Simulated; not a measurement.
# Sb2Mn2, a composed functional: a self-consistent calculation at fixed positions

Program: an electronic-structure code (development build), plane waves with its own PAW datasets. The cell is strained, with displaced atoms. It was generated, and needn't be a real material.

## Input

Lengths are in Å, energies in eV and positions fractional. Keys for the starting density, mixing and convergence are left out.

```yaml
crystal:
  lattice:
    - [2.085976, 3.484098, 0.016524]
    - [-2.037672, 3.45621, 0.019013]
    - [-0.003495, 0.028814, 5.734828]
  atoms:
    - { symbol: Sb, position: [0.379659, 0.355361, 0.321127] }
    - { symbol: Sb, position: [0.685545, 0.647843, 0.736327] }
    - { symbol: Mn, position: [0.01493, 0.968481, 0.019748], spin: 4.5 }
    - { symbol: Mn, position: [0.993102, 0.956289, 0.531683], spin: 4.5 }
kpoints:
  mp_grid: { grid: [3, 3, 2], shift: [0, 0, 0] }
magnetization:
  spin_polarized: true
scf:
  occupations: { method: gaussian, width: 0.016 }
hamiltonian:
  pseudopotentials: { kind: paw }
  xc:
    exchange: hjs_pbesol
    correlation: pbesol
    exx: { coeff: 0.178, omega: 0.202 }
basis:
  ecutwfc: 420
```

## Result

The hybrid ran on the mesh above. Its free energy and density were then corrected to a 5×5×3 mesh, by adding the change that a PBEsol run showed between the two meshes.

- Free energy: -20599.6496 eV per cell, -5149.9124 eV per atom (its zero depends on the PAW datasets)
- Valence electrons: 60
- k-points at the start of the run: 10
- Spin: collinear
- Total spin moment of the cell: about 7.4 μB

Electrons near each atom are the smooth valence density's integral over a sphere (radii in Å: Sb 1.40, Mn 1.40). The spheres may overlap, only waves up to 11 Å⁻¹ are summed, and the values aren't ionic charges. The spin moments are the program's own, from other spheres that don't overlap.

| Atom | Electrons | Spin moment, μB |
|---|---|---|
| Sb 1 | 13.31 | -0.12 |
| Sb 2 | 13.33 | -0.10 |
| Mn 3 | 14.04 | 4.07 |
| Mn 4 | 14.69 | 3.35 |

Long-wave Fourier components of the smooth valence density, as its integral over the cell times exp(-iG·r), in electrons:

| h k l | d, Å | Re | Im |
|---|---|---|---|
| 0 0 1 | 5.735 | -6.45 | 2.19 |
| 1 0 0 | 3.566 | 11.4 | 1.80 |
| 0 1 0 | 3.524 | 9.81 | 5.44 |
| 1 1 0 | 3.470 | 15.9 | 6.01 |
| 1 0 1 | 3.034 | -10.8 | 3.66 |
| 1 0 -1 | 3.023 | 17.0 | -2.62 |
| 0 1 1 | 3.011 | -10.7 | 2.00 |
| 0 1 -1 | 2.994 | 16.7 | 1.30 |
| 1 1 1 | 2.982 | 16.3 | -8.24 |
| 1 1 -1 | 2.955 | -13.7 | -2.31 |
| 0 0 2 | 2.867 | 5.12 | -1.12 |
| 1 0 2 | 2.239 | 25.9 | -12.2 |
| 0 1 2 | 2.231 | 28.0 | -5.86 |
| 1 0 -2 | 2.230 | 16.6 | 4.99 |

This state isn't known to be the ground state.
